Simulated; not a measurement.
# ZrIr3, a composed functional: a self-consistent calculation at fixed positions

Program: an electronic-structure code (development build), plane waves with its own PAW datasets. The cell is a known structure type with other elements put in, at an estimated volume. It was generated, and needn't be a real material.

## Input

Lengths are in Å, energies in eV and positions fractional. Keys for the starting density, mixing and convergence are left out.

```yaml
crystal:
  lattice:
    - [4.027256, 0.0, 0.0]
    - [0.0, 4.027256, 0.0]
    - [0.0, 0.0, 4.027256]
  atoms:
    - { symbol: Zr, position: [0.0, 0.0, 0.0] }
    - { symbol: Ir, position: [0.0, 0.5, 0.5] }
    - { symbol: Ir, position: [0.5, 0.0, 0.5] }
    - { symbol: Ir, position: [0.5, 0.5, 0.0] }
kpoints:
  mp_grid: { grid: [3, 3, 3], shift: [0, 0, 0] }
magnetization:
  spin_polarized: false
scf:
  occupations: { method: fermi_dirac }
hamiltonian:
  pseudopotentials: { kind: paw }
  xc:
    exchange: pbe
    correlation: pbe
    exx: [{ coeff: 0.334, omega: 0.969 }, { coeff: 0.119 }]
basis:
  ecutwfc: 420
```

## Result

The hybrid ran on the mesh above. Its free energy and density were then corrected to a 5×5×5 mesh, by adding the change that a PBE run showed between the two meshes.

- Free energy: -39998.5363 eV per cell, -9999.6341 eV per atom (its zero depends on the PAW datasets)
- Valence electrons: 63
- k-points at the start of the run: 4
- Spin: not polarised

Electrons near each atom are the smooth valence density's integral over a sphere (radii in Å: Zr 1.40, Ir 1.40). The spheres may overlap, only waves up to 11 Å⁻¹ are summed, and the values aren't ionic charges.

| Atom | Electrons |
|---|---|
| Zr 1 | 10.15 |
| Ir 2 | 16.02 |
| Ir 3 | 16.02 |
| Ir 4 | 16.02 |

Long-wave Fourier components of the smooth valence density, as its integral over the cell times exp(-iG·r), in electrons:

| h k l | d, Å | Re | Im |
|---|---|---|---|
| 0 0 1 | 4.027 | -4.68 | 0.00 |
| 0 1 0 | 4.027 | -4.68 | 0.00 |
| 1 0 0 | 4.027 | -4.68 | 0.00 |
| 0 1 1 | 2.848 | -3.91 | 0.00 |
| 0 1 -1 | 2.848 | -3.91 | 0.00 |
| 1 0 1 | 2.848 | -3.91 | 0.00 |
| 1 0 -1 | 2.848 | -3.91 | 0.00 |
| 1 1 0 | 2.848 | -3.91 | 0.00 |
| 1 -1 0 | 2.848 | -3.91 | 0.00 |
| 1 1 1 | 2.325 | 25.8 | 0.00 |
| 1 1 -1 | 2.325 | 25.8 | 0.00 |
| 1 -1 1 | 2.325 | 25.8 | 0.00 |
| 1 -1 -1 | 2.325 | 25.8 | 0.00 |
| 0 0 2 | 2.014 | 20.3 | 0.00 |

This state isn't known to be the ground state.
